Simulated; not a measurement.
# KCrF6Cs2, revPBE: a self-consistent calculation at fixed positions

Program: an electronic-structure code (development build), plane waves with its own PAW datasets. The cell is strained, with displaced atoms. It was generated, and needn't be a real material.

## Input

Lengths are in Å, energies in eV and positions fractional. Keys for the starting density, mixing and convergence are left out.

```yaml
crystal:
  lattice:
    - [-0.112845, 4.161049, 4.461617]
    - [4.23078, 0.146903, 4.201868]
    - [4.597785, 4.268305, -0.220101]
  atoms:
    - { symbol: K, position: [0.499521, 0.490368, 0.490296] }
    - { symbol: Cr, position: [0.02938, 0.989067, 0.969967] }
    - { symbol: F, position: [0.816841, 0.245259, 0.198337] }
    - { symbol: F, position: [0.238006, 0.719516, 0.271999] }
    - { symbol: F, position: [0.233919, 0.76548, 0.780149] }
    - { symbol: F, position: [0.765084, 0.252405, 0.769333] }
    - { symbol: F, position: [0.161613, 0.269436, 0.777672] }
    - { symbol: F, position: [0.811631, 0.785664, 0.177611] }
    - { symbol: Cs, position: [0.248771, 0.242964, 0.232227] }
    - { symbol: Cs, position: [0.74986, 0.711889, 0.782369] }
kpoints:
  mp_grid: { grid: [4, 4, 4], shift: [0.0, 0.0, 0.5] }
magnetization:
  spin_polarized: false
scf:
  occupations: { method: cold, width: 0.1895 }
  lower_state_search: "off"
hamiltonian:
  pseudopotentials: { kind: paw }
  xc: revpbe
basis:
  ecutwfc: 420
```

## Result

- Free energy: -21142.4899 eV per cell, -2114.2490 eV per atom (its zero depends on the PAW datasets)
- Energy extrapolated to zero smearing: -21142.4308 eV per cell
- Valence electrons: 83
- k-points at the start of the run: 32
- Spin: not polarised

Electrons near each atom are the smooth valence density's integral over a sphere (radii in Å: K 1.40, Cr 1.40, F 0.96, Cs 1.40). The spheres may overlap, only waves up to 11 Å⁻¹ are summed, and the values aren't ionic charges.

| Atom | Electrons |
|---|---|
| K 1 | 8.21 |
| Cr 2 | 14.22 |
| F 3 | 6.72 |
| F 4 | 6.75 |
| F 5 | 6.75 |
| F 6 | 6.74 |
| F 7 | 6.77 |
| F 8 | 6.74 |
| Cs 9 | 6.75 |
| Cs 10 | 6.78 |

Long-wave Fourier components of the smooth valence density, as its integral over the cell times exp(-iG·r), in electrons:

| h k l | d, Å | Re | Im |
|---|---|---|---|
| 0 0 1 | 5.266 | 13.6 | 2.41 |
| 1 0 0 | 5.093 | 14.8 | -2.12 |
| 1 1 1 | 4.952 | 9.65 | -0.26 |
| 0 1 0 | 4.724 | 3.60 | -0.06 |
| 0 1 1 | 4.445 | 19.8 | 1.31 |
| 1 1 0 | 4.422 | 21.1 | -2.80 |
| 1 0 1 | 4.136 | 19.6 | 4.17 |
| 1 0 -1 | 3.319 | 15.3 | 0.61 |
| 1 1 2 | 3.123 | 10.0 | 8.53 |
| 2 1 1 | 3.042 | 11.7 | -3.34 |
| 0 1 -1 | 3.000 | 10.3 | -0.34 |
| 1 2 1 | 2.979 | 9.11 | 7.06 |
| 1 -1 0 | 2.941 | 8.03 | 1.54 |
| 0 1 2 | 2.789 | 3.01 | 2.82 |

This state isn't known to be the ground state.
